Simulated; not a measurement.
# Te4Sc4, PBE: a self-consistent calculation at fixed positions

Program: an electronic-structure code (development build), plane waves with its own PAW datasets. The cell is strained, with displaced atoms. It was generated, and needn't be a real material.

## Input

Lengths are in Å, energies in eV and positions fractional. Keys for the starting density, mixing and convergence are left out.

```yaml
crystal:
  lattice:
    - [4.108863, 0.002722, -0.014845]
    - [-2.052074, 3.563668, -0.004422]
    - [-0.049285, -0.045408, 13.595574]
  atoms:
    - { symbol: Te, position: [0.382944, 0.770285, 0.253406] }
    - { symbol: Te, position: [0.685326, 0.36176, 0.766155] }
    - { symbol: Te, position: [0.004464, 0.071039, 0.993943] }
    - { symbol: Te, position: [0.964318, 0.959557, 0.501772] }
    - { symbol: Sc, position: [0.352465, 0.698863, 0.613037] }
    - { symbol: Sc, position: [0.6495, 0.311857, 0.115682] }
    - { symbol: Sc, position: [0.359788, 0.713527, 0.883273] }
    - { symbol: Sc, position: [0.639035, 0.381632, 0.38735] }
kpoints:
  mp_grid: { grid: [5, 5, 2], shift: [0.0, 0.5, 0.5] }
magnetization:
  spin_polarized: false
scf:
  occupations: { method: fermi_dirac }
  lower_state_search: "off"
hamiltonian:
  pseudopotentials: { kind: paw }
  xc: pbe
basis:
  ecutwfc: 420
```

## Result

- Free energy: -36471.1031 eV per cell, -4558.8879 eV per atom (its zero depends on the PAW datasets)
- Energy extrapolated to zero smearing: -36471.0305 eV per cell
- Valence electrons: 108
- k-points at the start of the run: 25
- Spin: not polarised

Electrons near each atom are the smooth valence density's integral over a sphere (radii in Å: Te 1.40, Sc 1.40). The spheres may overlap, only waves up to 11 Å⁻¹ are summed, and the values aren't ionic charges.

| Atom | Electrons |
|---|---|
| Te 1 | 14.27 |
| Te 2 | 14.26 |
| Te 3 | 14.39 |
| Te 4 | 14.41 |
| Sc 5 | 9.56 |
| Sc 6 | 9.59 |
| Sc 7 | 9.70 |
| Sc 8 | 9.64 |

Long-wave Fourier components of the smooth valence density, as its integral over the cell times exp(-iG·r), in electrons:

| h k l | d, Å | Re | Im |
|---|---|---|---|
| 0 0 1 | 13.595 | 0.94 | 0.76 |
| 0 0 2 | 6.798 | 5.27 | 4.27 |
| 0 0 3 | 4.532 | -3.91 | 2.25 |
| 0 1 0 | 3.565 | 2.68 | 2.86 |
| 1 0 0 | 3.562 | -8.83 | 4.79 |
| 1 -1 0 | 3.558 | -4.96 | -0.24 |
| 0 1 -1 | 3.454 | -1.12 | -4.44 |
| 1 0 -1 | 3.454 | 2.34 | -5.30 |
| 1 -1 -1 | 3.445 | -3.89 | 3.18 |
| 0 1 1 | 3.443 | 3.27 | -14.5 |
| 1 -1 1 | 3.440 | -3.92 | 5.17 |
| 1 0 1 | 3.438 | -1.92 | 2.96 |
| 0 0 4 | 3.399 | 13.9 | -4.06 |
| 1 0 -2 | 3.168 | 29.7 | 0.90 |

This state isn't known to be the ground state.
